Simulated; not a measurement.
# HgCsBr3, r2SCAN: a self-consistent calculation at fixed positions

Program: an electronic-structure code (development build), plane waves with its own PAW datasets. The cell is a known structure type with other elements put in, at an estimated volume. It was generated, and needn't be a real material.

## Input

Lengths are in Å, energies in eV and positions fractional. Keys for the starting density, mixing and convergence are left out.

```yaml
crystal:
  lattice:
    - [5.562875, 0.0, 0.0]
    - [0.0, 5.562875, 0.0]
    - [0.0, 0.0, 5.562875]
  atoms:
    - { symbol: Hg, position: [0.5, 0.5, 0.5] }
    - { symbol: Cs, position: [0.0, 0.0, 0.0] }
    - { symbol: Br, position: [0.0, 0.5, 0.5] }
    - { symbol: Br, position: [0.5, 0.0, 0.5] }
    - { symbol: Br, position: [0.5, 0.5, 0.0] }
kpoints:
  mp_grid: { grid: [3, 3, 3], shift: [0.0, 0.0, 0.0] }
magnetization:
  spin_polarized: false
scf:
  occupations: { method: fermi_dirac }
  lower_state_search: "off"
hamiltonian:
  pseudopotentials: { kind: paw }
  xc: r2scan
basis:
  ecutwfc: 500
```

## Result

- Free energy: -27898.1796 eV per cell, -5579.6359 eV per atom (its zero depends on the PAW datasets)
- Energy extrapolated to zero smearing: -27898.1634 eV per cell
- Valence electrons: 50
- k-points at the start of the run: 4
- Spin: not polarised

Electrons near each atom are the smooth valence density's integral over a sphere (radii in Å: Hg 1.40, Cs 1.40, Br 1.40). The spheres may overlap, only waves up to 11 Å⁻¹ are summed, and the values aren't ionic charges.

| Atom | Electrons |
|---|---|
| Hg 1 | 18.43 |
| Cs 2 | 6.67 |
| Br 3 | 6.09 |
| Br 4 | 6.09 |
| Br 5 | 6.09 |

Long-wave Fourier components of the smooth valence density, as its integral over the cell times exp(-iG·r), in electrons:

| h k l | d, Å | Re | Im |
|---|---|---|---|
| 0 0 1 | 5.563 | -16.3 | 0.00 |
| 0 1 0 | 5.563 | -16.3 | 0.00 |
| 1 0 0 | 5.563 | -16.3 | 0.00 |
| 0 1 1 | 3.933 | 15.1 | 0.00 |
| 0 1 -1 | 3.933 | 15.1 | 0.00 |
| 1 0 1 | 3.933 | 15.1 | 0.00 |
| 1 0 -1 | 3.933 | 15.1 | 0.00 |
| 1 1 0 | 3.933 | 15.1 | 0.00 |
| 1 -1 0 | 3.933 | 15.1 | 0.00 |
| 1 1 1 | 3.212 | -0.06 | 0.00 |
| 1 1 -1 | 3.212 | -0.06 | 0.00 |
| 1 -1 1 | 3.212 | -0.06 | 0.00 |
| 1 -1 -1 | 3.212 | -0.06 | 0.00 |
| 0 0 2 | 2.781 | 21.6 | 0.00 |

This state isn't known to be the ground state.
